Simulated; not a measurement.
# RhCs2Cl6, r2SCAN: a self-consistent calculation at fixed positions

Program: an electronic-structure code (development build), plane waves with its own PAW datasets. The cell is a known structure type with other elements put in, at an estimated volume. It was generated, and needn't be a real material.

## Input

Lengths are in Å, energies in eV and positions fractional. Keys for the starting density, mixing and convergence are left out.

```yaml
crystal:
  lattice:
    - [0.0, 5.082046, 5.082046]
    - [5.082046, 0.0, 5.082046]
    - [5.082046, 5.082046, 0.0]
  atoms:
    - { symbol: Rh, position: [0.0, 0.0, 0.0] }
    - { symbol: Cs, position: [0.25, 0.25, 0.25] }
    - { symbol: Cs, position: [0.75, 0.75, 0.75] }
    - { symbol: Cl, position: [0.77, 0.23, 0.23] }
    - { symbol: Cl, position: [0.23, 0.77, 0.23] }
    - { symbol: Cl, position: [0.23, 0.77, 0.77] }
    - { symbol: Cl, position: [0.77, 0.23, 0.77] }
    - { symbol: Cl, position: [0.23, 0.23, 0.77] }
    - { symbol: Cl, position: [0.77, 0.77, 0.23] }
kpoints:
  mp_grid: { grid: [3, 3, 3], shift: [0.0, 0.0, 0.0] }
magnetization:
  spin_polarized: false
scf:
  occupations: { method: fermi_dirac }
  lower_state_search: "off"
hamiltonian:
  pseudopotentials: { kind: paw }
  xc: r2scan
basis:
  ecutwfc: 500
```

## Result

- Free energy: -24301.7464 eV per cell, -2700.1940 eV per atom (its zero depends on the PAW datasets)
- Energy extrapolated to zero smearing: -24301.6217 eV per cell
- Valence electrons: 77
- k-points at the start of the run: 4
- Spin: not polarised

Electrons near each atom are the smooth valence density's integral over a sphere (radii in Å: Rh 1.40, Cs 1.40, Cl 1.28). The spheres may overlap, only waves up to 11 Å⁻¹ are summed, and the values aren't ionic charges.

| Atom | Electrons |
|---|---|
| Rh 1 | 16.30 |
| Cs 2 | 6.69 |
| Cs 3 | 6.69 |
| Cl 4 | 6.21 |
| Cl 5 | 6.21 |
| Cl 6 | 6.21 |
| Cl 7 | 6.21 |
| Cl 8 | 6.21 |
| Cl 9 | 6.21 |

Long-wave Fourier components of the smooth valence density, as the integral over the cell of the density times exp(-iG·r), in electrons:

| h k l | d, Å | Re | Im |
|---|---|---|---|
| 0 0 1 | 5.868 | 19.1 | 0.00 |
| 0 1 0 | 5.868 | 19.1 | 0.00 |
| 1 0 0 | 5.868 | 19.1 | 0.00 |
| 1 1 1 | 5.868 | 19.1 | 0.00 |
| 0 1 1 | 5.082 | 13.7 | 0.00 |
| 1 0 1 | 5.082 | 13.7 | 0.00 |
| 1 1 0 | 5.082 | 13.7 | 0.00 |
| 0 1 -1 | 3.594 | 11.8 | 0.00 |
| 1 0 -1 | 3.594 | 11.8 | 0.00 |
| 1 1 2 | 3.594 | 11.8 | 0.00 |
| 1 2 1 | 3.594 | 11.8 | 0.00 |
| 1 -1 0 | 3.594 | 11.8 | 0.00 |
| 2 1 1 | 3.594 | 11.8 | 0.00 |
| 0 1 2 | 3.065 | 9.84 | 0.00 |

This state isn't known to be the ground state.
